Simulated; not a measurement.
# Ti6Si2C4, PBE +U: a self-consistent calculation at fixed positions

Program: an electronic-structure code (development build), plane waves with its own PAW datasets. The cell is strained, with displaced atoms. It was generated, and needn't be a real material.

## Input

Lengths are in Å, energies in eV and positions fractional. Keys for the starting density, mixing and convergence are left out.

```yaml
crystal:
  lattice:
    - [1.542454, 2.609332, 0.036544]
    - [-1.59229, 2.638105, 0.021174]
    - [0.088589, 0.192078, 17.403776]
  atoms:
    - { symbol: Ti, position: [0.028081, 0.930808, 0.990426], spin: 1.0 }
    - { symbol: Ti, position: [0.129022, 0.893823, 0.497705], spin: -1.0 }
    - { symbol: Ti, position: [0.736829, 0.604247, 0.13582], spin: 1.0 }
    - { symbol: Ti, position: [0.305555, 0.314861, 0.632452], spin: -1.0 }
    - { symbol: Ti, position: [0.618178, 0.65333, 0.364819], spin: 1.0 }
    - { symbol: Ti, position: [0.385278, 0.327838, 0.866207], spin: -1.0 }
    - { symbol: Si, position: [0.971603, 0.972614, 0.250135] }
    - { symbol: Si, position: [0.077194, 0.915831, 0.764636] }
    - { symbol: C, position: [0.229516, 0.400546, 0.060117] }
    - { symbol: C, position: [0.702899, 0.657047, 0.556795] }
    - { symbol: C, position: [0.304034, 0.300301, 0.433251] }
    - { symbol: C, position: [0.674116, 0.694811, 0.942315] }
kpoints:
  mp_grid: { grid: [7, 7, 1], shift: [0.5, 0.5, 0.5] }
magnetization:
  spin_polarized: true
scf:
  occupations: { method: fermi_dirac }
hamiltonian:
  pseudopotentials: { kind: paw }
  xc: pbe
  hubbard:
    sites: [{ species: Ti, l: d, u_eff: 6.75 }]
    projectors: all-electron-ortho-atomic
basis:
  ecutwfc: 420
```

## Result

- Free energy: -17239.1613 eV per cell, -1436.5968 eV per atom (its zero depends on the PAW datasets)
- Energy extrapolated to zero smearing: -17239.1316 eV per cell
- Valence electrons: 96
- k-points at the start of the run: 25
- Spin: collinear
- Total spin moment of the cell: about -0.3 μB

Electrons near each atom are the smooth valence density's integral over a sphere (radii in Å: Ti 1.40, Si 1.40, C 1.06). The spheres may overlap, only waves up to 11 Å⁻¹ are summed, and the values aren't ionic charges. The spin moments are the program's own, from other spheres that don't overlap.

| Atom | Electrons | Spin moment, μB |
|---|---|---|
| Ti 1 | 12.34 | -0.02 |
| Ti 2 | 12.16 | 0.02 |
| Ti 3 | 11.34 | 0.54 |
| Ti 4 | 11.02 | -0.79 |
| Ti 5 | 11.30 | 0.67 |
| Ti 6 | 11.37 | -0.69 |
| Si 7 | 3.45 | -0.08 |
| Si 8 | 3.49 | 0.07 |
| C 9 | 4.14 | -0.08 |
| C 10 | 4.19 | 0.07 |
| C 11 | 4.19 | -0.10 |
| C 12 | 4.33 | 0.07 |

Long-wave Fourier components of the smooth valence density, as the integral over the cell of the density times exp(-iG·r), in electrons:

| h k l | d, Å | Re | Im |
|---|---|---|---|
| 0 0 1 | 17.400 | 0.28 | 0.00 |
| 0 0 2 | 8.700 | 21.2 | 2.56 |
| 0 0 3 | 5.800 | -0.84 | 1.89 |
| 0 0 4 | 4.350 | -12.6 | 1.68 |
| 0 0 5 | 3.480 | 1.30 | 2.65 |
| 0 0 6 | 2.900 | 15.3 | 3.17 |
| 0 1 0 | 2.713 | -6.61 | 5.66 |
| 0 1 1 | 2.682 | 11.8 | 1.92 |
| 0 1 -1 | 2.680 | -13.9 | -3.97 |
| 1 0 0 | 2.668 | -2.24 | -5.85 |
| 1 0 1 | 2.646 | 17.1 | 4.54 |
| 1 0 -1 | 2.630 | -9.70 | 7.38 |
| 1 1 0 | 2.623 | -2.57 | -0.49 |
| 1 1 1 | 2.602 | -14.1 | 4.16 |

This state isn't known to be the ground state.
